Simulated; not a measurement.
# N2Na2Ce2, a composed functional: a self-consistent calculation at fixed positions

Program: an electronic-structure code (development build), plane waves with its own PAW datasets. The cell is a known structure type with other elements put in, then strained and with its atoms displaced. It was generated, and needn't be a real material.

## Input

Lengths are in Å, energies in eV and positions fractional. Keys for the starting density, mixing and convergence are left out.

```yaml
crystal:
  lattice:
    - [3.877964, -0.045944, 0.003192]
    - [-0.045944, 3.986302, -0.144072]
    - [0.005556, -0.250749, 6.963644]
  atoms:
    - { symbol: "N", position: [0.742583, 0.246927, 0.998606] }
    - { symbol: "N", position: [0.243642, 0.770578, 0.994957] }
    - { symbol: Na, position: [0.25294, 0.250553, 0.638458] }
    - { symbol: Na, position: [0.760873, 0.767309, 0.332655] }
    - { symbol: Ce, position: [0.283122, 0.252317, 0.238441] }
    - { symbol: Ce, position: [0.774919, 0.749154, 0.772554] }
kpoints:
  mp_grid: { grid: [5, 5, 3], shift: [0.0, 0.0, 0.5] }
magnetization:
  spin_polarized: false
scf:
  occupations: { method: fermi_dirac, width: 0.0112 }
  lower_state_search: "off"
hamiltonian:
  pseudopotentials: { kind: paw }
  xc: { exchange: { slater: 0.45, rpbe: 0.55 }, correlation: pbe }
basis:
  ecutwfc: 420
```

## Result

- Free energy: -16642.2949 eV per cell, -2773.7158 eV per atom (its zero depends on the PAW datasets)
- Energy extrapolated to zero smearing: -16642.2938 eV per cell
- Valence electrons: 52
- k-points at the start of the run: 38
- Spin: not polarised

Electrons near each atom are the smooth valence density's integral over a sphere (radii in Å: N 1.02, Na 1.40, Ce 1.40). The spheres may overlap, only waves up to 11 Å⁻¹ are summed, and the values aren't ionic charges.

| Atom | Electrons |
|---|---|
| N 1 | 4.56 |
| N 2 | 4.57 |
| Na 3 | 8.56 |
| Na 4 | 8.58 |
| Ce 5 | 9.43 |
| Ce 6 | 9.43 |

Long-wave Fourier components of the smooth valence density, as its integral over the cell times exp(-iG·r), in electrons:

| h k l | d, Å | Re | Im |
|---|---|---|---|
| 0 0 1 | 6.950 | 2.06 | -0.75 |
| 0 1 0 | 3.978 | 1.27 | -0.06 |
| 1 0 0 | 3.877 | 0.01 | 0.06 |
| 0 1 -1 | 3.565 | 0.52 | 2.05 |
| 0 0 2 | 3.475 | -7.84 | 0.26 |
| 1 0 1 | 3.386 | 0.47 | 2.90 |
| 1 0 -1 | 3.385 | -0.76 | -0.09 |
| 0 1 1 | 3.350 | 0.52 | 0.78 |
| 1 -1 0 | 2.809 | 14.3 | -1.95 |
| 1 1 0 | 2.745 | -13.8 | 2.63 |
| 0 1 -2 | 2.716 | 13.6 | -2.66 |
| 1 -1 1 | 2.652 | -12.0 | -1.58 |
| 1 1 -1 | 2.597 | 11.0 | -1.19 |
| 1 0 2 | 2.588 | -12.7 | -1.23 |

This state isn't known to be the ground state.
